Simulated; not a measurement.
# ErO6RuBa2, a composed functional: a self-consistent calculation at fixed positions

Program: an electronic-structure code (development build), plane waves with its own PAW datasets. The cell is a known structure type with other elements put in, at an estimated volume. It was generated, and needn't be a real material.

## Input

Lengths are in Å, energies in eV and positions fractional. Keys for the starting density, mixing and convergence are left out.

```yaml
crystal:
  lattice:
    - [0.0, 4.198911, 4.198911]
    - [4.198911, 0.0, 4.198911]
    - [4.198911, 4.198911, 0.0]
  atoms:
    - { symbol: Er, position: [0.0, 0.0, 0.0] }
    - { symbol: O, position: [0.7369, 0.2631, 0.2631] }
    - { symbol: O, position: [0.2631, 0.7369, 0.2631] }
    - { symbol: O, position: [0.2631, 0.7369, 0.7369] }
    - { symbol: O, position: [0.7369, 0.2631, 0.7369] }
    - { symbol: O, position: [0.2631, 0.2631, 0.7369] }
    - { symbol: O, position: [0.7369, 0.7369, 0.2631] }
    - { symbol: Ru, position: [0.5, 0.5, 0.5] }
    - { symbol: Ba, position: [0.25, 0.25, 0.25] }
    - { symbol: Ba, position: [0.75, 0.75, 0.75] }
kpoints:
  mp_grid: { grid: [4, 4, 4], shift: [0.0, 0.0, 0.0] }
magnetization:
  spin_polarized: false
scf:
  occupations: { method: gaussian, width: 0.0194 }
  lower_state_search: "off"
hamiltonian:
  pseudopotentials: { kind: paw }
  xc: { exchange: { rpbe: 0.69, rpw86: 0.31 }, correlation: pbe }
basis:
  ecutwfc: 420
```

## Result

- Free energy: -33389.5908 eV per cell, -3338.9591 eV per atom (its zero depends on the PAW datasets)
- Energy extrapolated to zero smearing: -33389.5894 eV per cell
- Valence electrons: 94
- k-points at the start of the run: 8
- Spin: not polarised

Electrons near each atom are the smooth valence density's integral over a sphere (radii in Å: Er 1.40, O 0.95, Ru 1.40, Ba 1.40). The spheres may overlap, only waves up to 11 Å⁻¹ are summed, and the values aren't ionic charges.

| Atom | Electrons |
|---|---|
| Er 1 | 20.32 |
| O 2 | 5.66 |
| O 3 | 5.66 |
| O 4 | 5.66 |
| O 5 | 5.66 |
| O 6 | 5.66 |
| O 7 | 5.66 |
| Ru 8 | 15.65 |
| Ba 9 | 7.37 |
| Ba 10 | 7.37 |

Long-wave Fourier components of the smooth valence density, as its integral over the cell times exp(-iG·r), in electrons:

| h k l | d, Å | Re | Im |
|---|---|---|---|
| 0 0 1 | 4.848 | 2.82 | 0.00 |
| 0 1 0 | 4.848 | 2.82 | 0.00 |
| 1 0 0 | 4.848 | 2.82 | 0.00 |
| 1 1 1 | 4.848 | 2.82 | 0.00 |
| 0 1 1 | 4.199 | 28.8 | 0.00 |
| 1 0 1 | 4.199 | 28.8 | 0.00 |
| 1 1 0 | 4.199 | 28.8 | 0.00 |
| 0 1 -1 | 2.969 | 21.7 | 0.00 |
| 1 0 -1 | 2.969 | 21.7 | 0.00 |
| 1 1 2 | 2.969 | 21.7 | 0.00 |
| 1 2 1 | 2.969 | 21.7 | 0.00 |
| 1 -1 0 | 2.969 | 21.7 | 0.00 |
| 2 1 1 | 2.969 | 21.7 | 0.00 |
| 0 1 2 | 2.532 | 5.52 | 0.00 |

This state isn't known to be the ground state.
